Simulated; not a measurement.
# F2Ba2O2Pd, PBE with spin-orbit coupling: a self-consistent calculation at fixed positions

Program: an electronic-structure code (development build), plane waves with its own PAW datasets. The cell is strained, with displaced atoms. It was generated, and needn't be a real material.

## Input

Lengths are in Å, energies in eV and positions fractional. Keys for the starting density, mixing and convergence are left out.

```yaml
crystal:
  lattice:
    - [-0.025496, 4.104678, -0.042629]
    - [4.173095, -0.025496, 0.007009]
    - [2.061909, 2.111909, -7.005314]
  atoms:
    - { symbol: F, position: [0.746391, 0.258515, 0.489653] }
    - { symbol: F, position: [0.227924, 0.743036, 0.49804] }
    - { symbol: Ba, position: [0.400448, 0.396339, 0.254681] }
    - { symbol: Ba, position: [0.630693, 0.641107, 0.729288] }
    - { symbol: O, position: [0.538193, 0.988248, 0.981716] }
    - { symbol: O, position: [0.039479, 0.512916, 0.998838] }
    - { symbol: Pd, position: [0.956205, 0.983065, 0.010429], spin: 1, spin_axis: [0.27124, 0.27782, -0.92154] }
kpoints:
  mp_grid: { grid: [5, 5, 3], shift: [0.5, 0.5, 0.0] }
magnetization:
  noncollinear: true
  spin_orbit: true
scf:
  occupations: { method: fermi_dirac }
hamiltonian:
  pseudopotentials: { kind: paw_fr }
  xc: pbe
basis:
  ecutwfc: 420
```

## Result

- Free energy: -21641.4931 eV per cell, -3091.6419 eV per atom (its zero depends on the PAW datasets)
- Energy extrapolated to zero smearing: -21641.4803 eV per cell
- Valence electrons: 64
- k-points at the start of the run: 75
- Spin: spinor wavefunctions, with every site's spin moment under 0.01 μB

Electrons near each atom are the smooth valence density's integral over a sphere (radii in Å: F 0.96, Ba 1.40, O 0.95, Pd 1.40). The spheres may overlap, only waves up to 11 Å⁻¹ are summed, and the values aren't ionic charges.

| Atom | Electrons |
|---|---|
| F 1 | 6.71 |
| F 2 | 6.71 |
| Ba 3 | 7.43 |
| Ba 4 | 7.43 |
| O 5 | 5.74 |
| O 6 | 5.62 |
| Pd 7 | 17.71 |

Long-wave Fourier components of the smooth valence density, as the integral over the cell of the density times exp(-iG·r), in electrons:

| h k l | d, Å | Re | Im |
|---|---|---|---|
| 0 0 1 | 6.986 | 13.0 | -0.97 |
| 0 1 0 | 4.002 | 5.54 | 3.17 |
| 0 1 1 | 3.995 | 7.25 | 2.38 |
| 1 0 1 | 3.960 | 6.66 | 2.49 |
| 1 0 0 | 3.916 | 6.14 | 4.52 |
| 0 0 2 | 3.493 | 25.5 | -0.45 |
| 0 1 -1 | 3.113 | 18.0 | 1.30 |
| 1 0 2 | 3.111 | 17.9 | 0.68 |
| 0 1 2 | 3.103 | 17.7 | 1.29 |
| 1 0 -1 | 3.048 | 15.3 | 3.57 |
| 1 -1 0 | 2.944 | -1.60 | 3.27 |
| 1 1 1 | 2.908 | -2.27 | 2.88 |
| 1 -1 1 | 2.730 | 12.1 | 3.88 |
| 1 1 2 | 2.697 | 11.1 | 5.40 |

This state isn't known to be the ground state.
